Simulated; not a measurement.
# Cd2Se, HSE06: a self-consistent calculation at fixed positions

Program: an electronic-structure code (development build), plane waves with its own PAW datasets. The cell is a crystal's, with a point defect. It was generated, and needn't be a real material.

## Input

Lengths are in Å, energies in eV and positions fractional. Keys for the starting density, mixing and convergence are left out.

```yaml
crystal:
  lattice:
    - [2.230308, 3.751779, 0.065051]
    - [-2.181875, 3.723816, 0.118887]
    - [-0.087786, 0.173165, 6.673174]
  atoms:
    - { symbol: Cd, position: [0.3205, 0.360957, 0.980098] }
    - { symbol: Cd, position: [0.638073, 0.741185, 0.49851] }
    - { symbol: Se, position: [0.679894, 0.689611, 0.869342] }
kpoints:
  mp_grid: { grid: [3, 3, 2], shift: [0, 0, 0] }
magnetization:
  spin_polarized: false
scf:
  occupations: { method: fermi_dirac }
hamiltonian:
  pseudopotentials: { kind: paw }
  xc: hse06
basis:
  ecutwfc: 420
```

## Result

The hybrid ran on the mesh above. Its free energy and density were then corrected to a 5×5×3 mesh, by adding the change that a PBE run showed between the two meshes.

- Free energy: -21986.5767 eV per cell, -7328.8589 eV per atom (its zero depends on the PAW datasets)
- Valence electrons: 56
- k-points at the start of the run: 10
- Spin: not polarised

Electrons near each atom are the smooth valence density's integral over a sphere (radii in Å: Cd 1.40, Se 1.40). The spheres may overlap, only waves up to 11 Å⁻¹ are summed, and the values aren't ionic charges.

| Atom | Electrons |
|---|---|
| Cd 1 | 18.65 |
| Cd 2 | 18.64 |
| Se 3 | 15.16 |

Long-wave Fourier components of the smooth valence density, as its integral over the cell times exp(-iG·r), in electrons:

| h k l | d, Å | Re | Im |
|---|---|---|---|
| 0 0 1 | 6.665 | 9.78 | 12.7 |
| 1 0 0 | 3.821 | -21.9 | 9.20 |
| 0 1 0 | 3.775 | -15.2 | 15.1 |
| 1 1 0 | 3.734 | -25.8 | -5.73 |
| 0 1 1 | 3.354 | -17.7 | -22.2 |
| 0 0 2 | 3.333 | 27.3 | 15.5 |
| 1 1 1 | 3.330 | 3.57 | 10.5 |
| 1 0 1 | 3.320 | -6.13 | -20.8 |
| 1 0 -1 | 3.310 | 5.78 | -12.3 |
| 0 1 -1 | 3.220 | -4.81 | -13.3 |
| 1 1 -1 | 3.189 | -5.26 | 22.9 |
| 0 1 2 | 2.560 | -14.8 | -3.14 |
| 1 1 2 | 2.551 | -8.53 | -5.14 |
| 1 0 2 | 2.516 | -18.3 | -7.50 |

This state isn't known to be the ground state.
